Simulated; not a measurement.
# Cl4Rb2I2InBr, r2SCAN: a self-consistent calculation at fixed positions

Program: an electronic-structure code (development build), plane waves with its own PAW datasets. The cell is a crystal's, with a point defect. It was generated, and needn't be a real material.

## Input

Lengths are in Å, energies in eV and positions fractional. Keys for the starting density, mixing and convergence are left out.

```yaml
crystal:
  lattice:
    - [-4.319499, 4.22661, 4.613309]
    - [4.294845, -4.34516, 4.700827]
    - [4.341323, 4.366984, -4.723806]
  atoms:
    - { symbol: Cl, position: [0.215891, 0.213443, 0.409424] }
    - { symbol: Cl, position: [0.200343, 0.790901, 0.988607] }
    - { symbol: Cl, position: [0.802208, 0.788488, 0.58697] }
    - { symbol: Cl, position: [0.79814, 0.219926, 0.997246] }
    - { symbol: Rb, position: [0.244021, 0.739661, 0.492817] }
    - { symbol: Rb, position: [0.744231, 0.241203, 0.500799] }
    - { symbol: I, position: [0.346632, 0.348384, 0.004584] }
    - { symbol: I, position: [0.66136, 0.662979, 0.007508] }
    - { symbol: In, position: [0.00946, 0.002574, 0.007379] }
    - { symbol: Br, position: [0.380541, 0.079009, 0.021066] }
kpoints:
  mp_grid: { grid: [3, 3, 3], shift: [0.5, 0.0, 0.0] }
magnetization:
  spin_polarized: false
scf:
  occupations: { method: cold, width: 0.0162 }
  lower_state_search: "off"
hamiltonian:
  pseudopotentials: { kind: paw }
  xc: r2scan
basis:
  ecutwfc: 500
```

## Result

- Free energy: -34358.1794 eV per cell, -3435.8179 eV per atom (its zero depends on the PAW datasets)
- Energy extrapolated to zero smearing: -34358.1794 eV per cell
- Valence electrons: 100
- k-points at the start of the run: 14
- Spin: not polarised

Electrons near each atom are the smooth valence density's integral over a sphere (radii in Å: Cl 1.28, Rb 1.40, I 1.40, In 1.40, Br 1.40). The spheres may overlap, only waves up to 11 Å⁻¹ are summed, and the values aren't ionic charges.

| Atom | Electrons |
|---|---|
| Cl 1 | 6.22 |
| Cl 2 | 6.45 |
| Cl 3 | 6.20 |
| Cl 4 | 6.21 |
| Rb 5 | 7.42 |
| Rb 6 | 7.43 |
| I 7 | 15.38 |
| I 8 | 15.11 |
| In 9 | 11.36 |
| Br 10 | 6.75 |

Long-wave Fourier components of the smooth valence density, as its integral over the cell times exp(-iG·r), in electrons:

| h k l | d, Å | Re | Im |
|---|---|---|---|
| 0 1 -1 | 6.396 | 6.31 | -1.99 |
| 1 0 -1 | 6.348 | -1.93 | -4.82 |
| 0 1 0 | 6.316 | 5.10 | -2.31 |
| 1 0 0 | 6.235 | -2.45 | -3.91 |
| 0 0 1 | 6.106 | 33.6 | -2.22 |
| 1 -1 0 | 6.076 | 26.4 | -6.03 |
| 1 1 -1 | 4.656 | 3.93 | -4.55 |
| 1 -1 -1 | 4.318 | 28.3 | -2.94 |
| 1 -1 1 | 4.296 | 27.8 | -5.88 |
| 1 1 -2 | 3.742 | 8.38 | -1.83 |
| 0 2 -1 | 3.721 | 13.4 | -0.85 |
| 2 0 -1 | 3.670 | 10.9 | 2.87 |
| 1 1 0 | 3.664 | 6.97 | 0.14 |
| 0 1 -2 | 3.593 | -4.97 | -0.78 |

This state isn't known to be the ground state.
